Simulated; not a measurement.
# GaCl3, r2SCAN: a self-consistent calculation at fixed positions

Program: an electronic-structure code (development build), plane waves with its own PAW datasets. The system is an isolated atom, molecule or cluster in a periodic box.

## Input

Lengths are in Å, energies in eV and positions fractional. Keys for the starting density, mixing and convergence are left out.

```yaml
crystal:
  lattice:
    - [14.315261, 0.0, 0.0]
    - [0.0, 14.424074, 0.0]
    - [0.0, 0.0, 14.654759]
  atoms:
    - { symbol: Ga, position: [0.51595189, 0.477717578, 0.493328597] }
    - { symbol: Cl, position: [0.447284366, 0.413833279, 0.592680983] }
    - { symbol: Cl, position: [0.583021086, 0.586166721, 0.551680733] }
    - { symbol: Cl, position: [0.416978914, 0.530678188, 0.407319017] }
kpoints:
  mp_grid: { grid: [1, 1, 1], shift: [0.0, 0.0, 0.0] }
magnetization:
  spin_polarized: false
scf:
  occupations: { method: fermi_dirac }
  lower_state_search: "off"
hamiltonian:
  pseudopotentials: { kind: paw }
  xc: r2scan
basis:
  ecutwfc: 500
```

## Result

- Free energy: -7043.9968 eV per cell, -1760.9992 eV per atom (its zero depends on the PAW datasets)
- Energy extrapolated to zero smearing: -7043.9968 eV per cell
- Valence electrons: 34
- k-points at the start of the run: 1
- Spin: not polarised

Electrons near each atom are the smooth valence density's integral over a sphere (radii in Å: Ga 1.40, Cl 1.28). The spheres may overlap, only waves up to 11 Å⁻¹ are summed, and the values aren't ionic charges.

| Atom | Electrons |
|---|---|
| Ga 1 | 12.92 |
| Cl 2 | 6.37 |
| Cl 3 | 6.33 |
| Cl 4 | 6.31 |

Long-wave Fourier components of the smooth valence density, as its integral over the cell times exp(-iG·r), in electrons:

| h k l | d, Å | Re | Im |
|---|---|---|---|
| 0 0 1 | 14.655 | -30.5 | 1.72 |
| 0 1 0 | 14.424 | -30.9 | -0.34 |
| 1 0 0 | 14.315 | -30.8 | -1.06 |
| 0 1 1 | 10.280 | 29.2 | -0.72 |
| 0 1 -1 | 10.280 | 26.3 | 1.08 |
| 1 0 1 | 10.240 | 26.0 | -1.37 |
| 1 0 -1 | 10.240 | 29.4 | 1.95 |
| 1 1 0 | 10.161 | 26.0 | 1.91 |
| 1 -1 0 | 10.161 | 30.1 | 0.33 |
| 1 1 1 | 8.350 | -23.2 | -1.51 |
| 1 1 -1 | 8.350 | -23.7 | -0.48 |
| 1 -1 1 | 8.350 | -24.2 | 2.56 |
| 1 -1 -1 | 8.350 | -30.2 | -2.16 |
| 0 0 2 | 7.327 | 21.7 | -2.91 |

This state isn't known to be the ground state.
